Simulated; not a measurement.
# Cu4BaAs2, r2SCAN: a self-consistent calculation at fixed positions

Program: an electronic-structure code (development build), plane waves with its own PAW datasets. The cell is strained, with displaced atoms. It was generated, and needn't be a real material.

## Input

Lengths are in Å, energies in eV and positions fractional. Keys for the starting density, mixing and convergence are left out.

```yaml
crystal:
  lattice:
    - [2.108715, 3.714186, 0.024736]
    - [-1.992735, 3.647224, -0.11217]
    - [0.225139, -2.551071, 8.083351]
  atoms:
    - { symbol: Cu, position: [0.196986, 0.129476, 0.445141] }
    - { symbol: Cu, position: [0.902936, 0.830109, 0.5596] }
    - { symbol: Cu, position: [0.381435, 0.561343, 0.332917] }
    - { symbol: Cu, position: [0.516205, 0.563598, 0.63508] }
    - { symbol: Ba, position: [0.054696, 0.930236, 0.000748] }
    - { symbol: As, position: [0.259204, 0.232911, 0.715901] }
    - { symbol: As, position: [0.817215, 0.727653, 0.281294] }
kpoints:
  mp_grid: { grid: [5, 5, 3], shift: [0.0, 0.0, 0.5] }
magnetization:
  spin_polarized: false
scf:
  occupations: { method: fermi_dirac }
  lower_state_search: "off"
hamiltonian:
  pseudopotentials: { kind: paw }
  xc: r2scan
basis:
  ecutwfc: 500
```

## Result

- Free energy: -42219.2571 eV per cell, -6031.3224 eV per atom (its zero depends on the PAW datasets)
- Energy extrapolated to zero smearing: -42219.2273 eV per cell
- Valence electrons: 116
- k-points at the start of the run: 38
- Spin: not polarised

Electrons near each atom are the smooth valence density's integral over a sphere (radii in Å: Cu 1.40, Ba 1.40, As 1.40). The spheres may overlap, only waves up to 11 Å⁻¹ are summed, and the values aren't ionic charges.

| Atom | Electrons |
|---|---|
| Cu 1 | 19.23 |
| Cu 2 | 19.01 |
| Cu 3 | 19.27 |
| Cu 4 | 18.89 |
| Ba 5 | 7.42 |
| As 6 | 14.48 |
| As 7 | 14.59 |

Long-wave Fourier components of the smooth valence density, as its integral over the cell times exp(-iG·r), in electrons:

| h k l | d, Å | Re | Im |
|---|---|---|---|
| 0 0 1 | 8.039 | -52.6 | -1.72 |
| 0 0 2 | 4.019 | -2.47 | -3.27 |
| 1 1 -1 | 3.650 | -2.59 | 1.74 |
| 1 0 0 | 3.613 | -0.84 | -17.5 |
| 1 1 0 | 3.494 | 1.96 | 2.64 |
| 0 1 0 | 3.456 | -6.96 | 16.0 |
| 0 1 -1 | 3.451 | -9.65 | -10.4 |
| 1 0 -1 | 3.431 | 0.43 | 12.5 |
| 1 1 -2 | 3.176 | 1.86 | 0.82 |
| 1 0 1 | 3.175 | 3.93 | 4.84 |
| 0 1 1 | 2.956 | 14.4 | -3.61 |
| 0 1 -2 | 2.947 | 16.2 | -3.23 |
| 1 1 1 | 2.889 | 2.88 | -0.24 |
| 1 0 -2 | 2.837 | 2.40 | -1.89 |

This state isn't known to be the ground state.
